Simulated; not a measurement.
# Ir2O4, r2SCAN with spin-orbit coupling: a self-consistent calculation at fixed positions

Program: an electronic-structure code (development build), plane waves with its own PAW datasets. The cell is a known structure type with other elements put in, at an estimated volume. It was generated, and needn't be a real material.

## Input

Lengths are in Å, energies in eV and positions fractional. Keys for the starting density, mixing and convergence are left out.

```yaml
crystal:
  lattice:
    - [4.468313, 0.0, 0.0]
    - [0.0, 4.468313, 0.0]
    - [0.0, 0.0, 3.051067]
  atoms:
    - { symbol: Ir, position: [0.0, 0.0, 0.0], spin: 1, spin_axis: [0.0, 0.0, 1.0] }
    - { symbol: Ir, position: [0.5, 0.5, 0.5], spin: 1, spin_axis: [0.0, 0.0, 1.0] }
    - { symbol: O, position: [0.302, 0.302, 0.0] }
    - { symbol: O, position: [0.198, 0.802, 0.5] }
    - { symbol: O, position: [0.698, 0.698, 0.0] }
    - { symbol: O, position: [0.802, 0.198, 0.5] }
kpoints:
  mp_grid: { grid: [4, 4, 6], shift: [0.0, 0.0, 0.0] }
magnetization:
  noncollinear: true
  spin_orbit: true
scf:
  occupations: { method: fermi_dirac }
hamiltonian:
  pseudopotentials: { kind: paw_fr }
  xc: r2scan
basis:
  ecutwfc: 500
```

## Result

- Free energy: -26117.3328 eV per cell, -4352.8888 eV per atom (its zero depends on the PAW datasets)
- Energy extrapolated to zero smearing: -26117.2878 eV per cell
- Valence electrons: 58
- k-points at the start of the run: 24
- Spin: spinor wavefunctions, with every site's spin moment under 0.01 μB

Electrons near each atom are the smooth valence density's integral over a sphere (radii in Å: Ir 1.40, O 0.95). The spheres may overlap, only waves up to 11 Å⁻¹ are summed, and the values aren't ionic charges.

| Atom | Electrons |
|---|---|
| Ir 1 | 16.84 |
| Ir 2 | 16.84 |
| O 3 | 5.87 |
| O 4 | 5.87 |
| O 5 | 5.87 |
| O 6 | 5.87 |

Long-wave Fourier components of the smooth valence density, as its integral over the cell times exp(-iG·r), in electrons:

| h k l | d, Å | Re | Im |
|---|---|---|---|
| 1 1 0 | 3.160 | 22.3 | 0.00 |
| 1 -1 0 | 3.160 | 22.3 | 0.00 |
| 0 1 1 | 2.520 | 11.3 | 0.00 |
| 0 1 -1 | 2.520 | 11.3 | 0.00 |
| 1 0 1 | 2.520 | 11.3 | 0.00 |
| 1 0 -1 | 2.520 | 11.3 | 0.00 |
| 0 2 0 | 2.234 | 2.90 | 0.00 |
| 2 0 0 | 2.234 | 2.90 | 0.00 |
| 1 1 1 | 2.195 | -12.1 | 0.00 |
| 1 1 -1 | 2.195 | -12.1 | 0.00 |
| 1 -1 1 | 2.195 | 12.1 | 0.00 |
| 1 -1 -1 | 2.195 | 12.1 | 0.00 |
| 1 2 0 | 1.998 | 7.00 | 0.00 |
| 1 -2 0 | 1.998 | -7.00 | 0.00 |

This state isn't known to be the ground state.
